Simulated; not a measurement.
# Pd2Nb, a composed functional: a self-consistent calculation at fixed positions

Program: an electronic-structure code (development build), plane waves with its own PAW datasets. The cell is a known structure type with other elements put in, at an estimated volume. It was generated, and needn't be a real material.

## Input

Lengths are in Å, energies in eV and positions fractional. Keys for the starting density, mixing and convergence are left out.

```yaml
crystal:
  lattice:
    - [4.32119155, 0.0, 0.0]
    - [-2.16059577, 3.74226441, 0.0]
    - [0.0, 0.0, 2.54791643]
  atoms:
    - { symbol: Pd, position: [0.3333, 0.6667, 0.5], spin: 1.0 }
    - { symbol: Pd, position: [0.6666, 0.3333, 0.5], spin: -1.0 }
    - { symbol: Nb, position: [0.0, 0.0, 0.0], spin: 1.0 }
kpoints:
  mp_grid: { grid: [3, 3, 4], shift: [0, 0, 0] }
magnetization:
  spin_polarized: true
scf:
  occupations: { method: cold, width: 0.0436 }
hamiltonian:
  pseudopotentials: { kind: paw }
  xc: { exchange: pbesol, correlation: pbesol, exx: { coeff: 0.362 } }
basis:
  ecutwfc: 420
```

## Result

The hybrid ran on the mesh above. Its free energy and density were then corrected to a 5×5×7 mesh, by adding the change that a PBEsol run showed between the two meshes.

- Free energy: -18394.7438 eV per cell, -6131.5813 eV per atom (its zero depends on the PAW datasets)
- Valence electrons: 49
- k-points at the start of the run: 15
- Spin: collinear
- Total spin moment of the cell: about 0.0 μB

Electrons near each atom are the smooth valence density's integral over a sphere (radii in Å: Pd 1.40, Nb 1.40). The spheres may overlap, only waves up to 11 Å⁻¹ are summed, and the values aren't ionic charges. The spin moments are the program's own, from other spheres that don't overlap.

| Atom | Electrons | Spin moment, μB |
|---|---|---|
| Pd 1 | 17.94 | 0.00 |
| Pd 2 | 17.94 | 0.00 |
| Nb 3 | 11.58 | 0.06 |

Long-wave Fourier components of the smooth valence density, as the integral over the cell of the density times exp(-iG·r), in electrons:

| h k l | d, Å | Re | Im |
|---|---|---|---|
| 0 1 0 | 3.742 | -5.19 | 0.00 |
| 1 0 0 | 3.742 | -5.19 | 0.00 |
| 1 -1 0 | 3.742 | -5.20 | 0.00 |
| 0 0 1 | 2.548 | -14.7 | 0.00 |
| 1 1 0 | 2.161 | 20.7 | 0.01 |
| 1 -2 0 | 2.161 | 20.7 | 0.01 |
| 2 -1 0 | 2.161 | 20.7 | 0.01 |
| 0 1 1 | 2.106 | 11.9 | 0.00 |
| 0 1 -1 | 2.106 | 11.9 | 0.00 |
| 1 0 1 | 2.106 | 11.9 | 0.00 |
| 1 0 -1 | 2.106 | 11.9 | 0.00 |
| 1 -1 1 | 2.106 | 11.9 | 0.00 |
| 1 -1 -1 | 2.106 | 11.9 | 0.00 |
| 0 2 0 | 1.871 | -3.39 | 0.00 |

This state isn't known to be the ground state. The atoms' spin moments are those before the correction to the finer mesh.
